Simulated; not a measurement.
# PbCsBr3, PBE: a self-consistent calculation at fixed positions

Program: an electronic-structure code (development build), plane waves with its own PAW datasets. The cell matches entry 1533063 of the Crystallography Open Database, at 0.882 times its volume per atom.

## Input

Lengths are in Å, energies in eV and positions fractional. Keys for the starting density, mixing and convergence are left out.

```yaml
crystal:
  lattice:
    - [5.630069, 0.0, 0.0]
    - [0.0, 5.630069, 0.0]
    - [0.0, 0.0, 5.630069]
  atoms:
    - { symbol: Pb, position: [0.5, 0.5, 0.5] }
    - { symbol: Cs, position: [0.0, 0.0, 0.0] }
    - { symbol: Br, position: [0.0, 0.5, 0.5] }
    - { symbol: Br, position: [0.5, 0.0, 0.5] }
    - { symbol: Br, position: [0.5, 0.5, 0.0] }
kpoints:
  mp_grid: { grid: [3, 3, 3], shift: [0.0, 0.0, 0.0] }
magnetization:
  spin_polarized: false
scf:
  occupations: { method: fermi_dirac }
  lower_state_search: "off"
hamiltonian:
  pseudopotentials: { kind: paw }
  xc: pbe
basis:
  ecutwfc: 420
```

## Result

- Free energy: -25932.9114 eV per cell, -5186.5823 eV per atom (its zero depends on the PAW datasets)
- Energy extrapolated to zero smearing: -25932.9114 eV per cell
- Valence electrons: 44
- k-points at the start of the run: 4
- Spin: not polarised

Electrons near each atom are the smooth valence density's integral over a sphere (radii in Å: Pb 1.40, Cs 1.40, Br 1.40). The spheres may overlap, only waves up to 11 Å⁻¹ are summed, and the values aren't ionic charges.

| Atom | Electrons |
|---|---|
| Pb 1 | 12.00 |
| Cs 2 | 6.68 |
| Br 3 | 6.13 |
| Br 4 | 6.13 |
| Br 5 | 6.13 |

Long-wave Fourier components of the smooth valence density, as its integral over the cell times exp(-iG·r), in electrons:

| h k l | d, Å | Re | Im |
|---|---|---|---|
| 0 0 1 | 5.630 | -10.5 | 0.00 |
| 0 1 0 | 5.630 | -10.5 | 0.00 |
| 1 0 0 | 5.630 | -10.5 | 0.00 |
| 0 1 1 | 3.981 | 9.72 | 0.00 |
| 0 1 -1 | 3.981 | 9.72 | 0.00 |
| 1 0 1 | 3.981 | 9.72 | 0.00 |
| 1 0 -1 | 3.981 | 9.72 | 0.00 |
| 1 1 0 | 3.981 | 9.72 | 0.00 |
| 1 -1 0 | 3.981 | 9.72 | 0.00 |
| 1 1 1 | 3.251 | 5.34 | 0.00 |
| 1 1 -1 | 3.251 | 5.34 | 0.00 |
| 1 -1 1 | 3.251 | 5.34 | 0.00 |
| 1 -1 -1 | 3.251 | 5.34 | 0.00 |
| 0 0 2 | 2.815 | 17.2 | 0.00 |

This state isn't known to be the ground state.
